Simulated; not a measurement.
# Gd2Rh4, PBE: a self-consistent calculation at fixed positions

Program: an electronic-structure code (development build), plane waves with its own PAW datasets. The cell is a known structure type with other elements put in, at an estimated volume. It was generated, and needn't be a real material.

## Input

Lengths are in Å, energies in eV and positions fractional. Keys for the starting density, mixing and convergence are left out.

```yaml
crystal:
  lattice:
    - [0.0, 3.772028, 3.772028]
    - [3.772028, 0.0, 3.772028]
    - [3.772028, 3.772028, 0.0]
  atoms:
    - { symbol: Gd, position: [0.0, 0.0, 0.0] }
    - { symbol: Gd, position: [0.25, 0.25, 0.25] }
    - { symbol: Rh, position: [0.625, 0.625, 0.625] }
    - { symbol: Rh, position: [0.125, 0.625, 0.625] }
    - { symbol: Rh, position: [0.625, 0.625, 0.125] }
    - { symbol: Rh, position: [0.625, 0.125, 0.625] }
kpoints:
  mp_grid: { grid: [4, 4, 4], shift: [0.0, 0.0, 0.0] }
magnetization:
  spin_polarized: false
scf:
  occupations: { method: fermi_dirac }
  lower_state_search: "off"
hamiltonian:
  pseudopotentials: { kind: paw }
  xc: pbe
basis:
  ecutwfc: 420
```

## Result

- Free energy: -44265.9837 eV per cell, -7377.6640 eV per atom (its zero depends on the PAW datasets)
- Energy extrapolated to zero smearing: -44265.1627 eV per cell
- Valence electrons: 104
- k-points at the start of the run: 8
- Spin: not polarised

Electrons near each atom are the smooth valence density's integral over a sphere (radii in Å: Gd 1.40, Rh 1.40). The spheres may overlap, only waves up to 11 Å⁻¹ are summed, and the values aren't ionic charges.

| Atom | Electrons |
|---|---|
| Gd 1 | 15.95 |
| Gd 2 | 15.95 |
| Rh 3 | 16.35 |
| Rh 4 | 16.35 |
| Rh 5 | 16.35 |
| Rh 6 | 16.35 |

Long-wave Fourier components of the smooth valence density, as its integral over the cell times exp(-iG·r), in electrons:

| h k l | d, Å | Re | Im |
|---|---|---|---|
| 1 1 1 | 4.356 | -5.59 | -5.59 |
| 0 0 1 | 4.356 | -5.59 | 5.59 |
| 0 1 0 | 4.356 | -5.59 | 5.59 |
| 1 0 0 | 4.356 | -5.59 | 5.59 |
| 1 1 2 | 2.667 | 18.7 | 0.00 |
| 1 2 1 | 2.667 | 18.7 | 0.00 |
| 1 -1 0 | 2.667 | 18.7 | 0.00 |
| 2 1 1 | 2.667 | 18.7 | 0.00 |
| 0 1 -1 | 2.667 | 18.7 | 0.00 |
| 1 0 -1 | 2.667 | 18.7 | 0.00 |
| 0 2 1 | 2.275 | 19.2 | 19.2 |
| 1 2 0 | 2.275 | 19.2 | 19.2 |
| 1 2 2 | 2.275 | 19.2 | -19.2 |
| 2 0 1 | 2.275 | 19.2 | 19.2 |

This state isn't known to be the ground state.
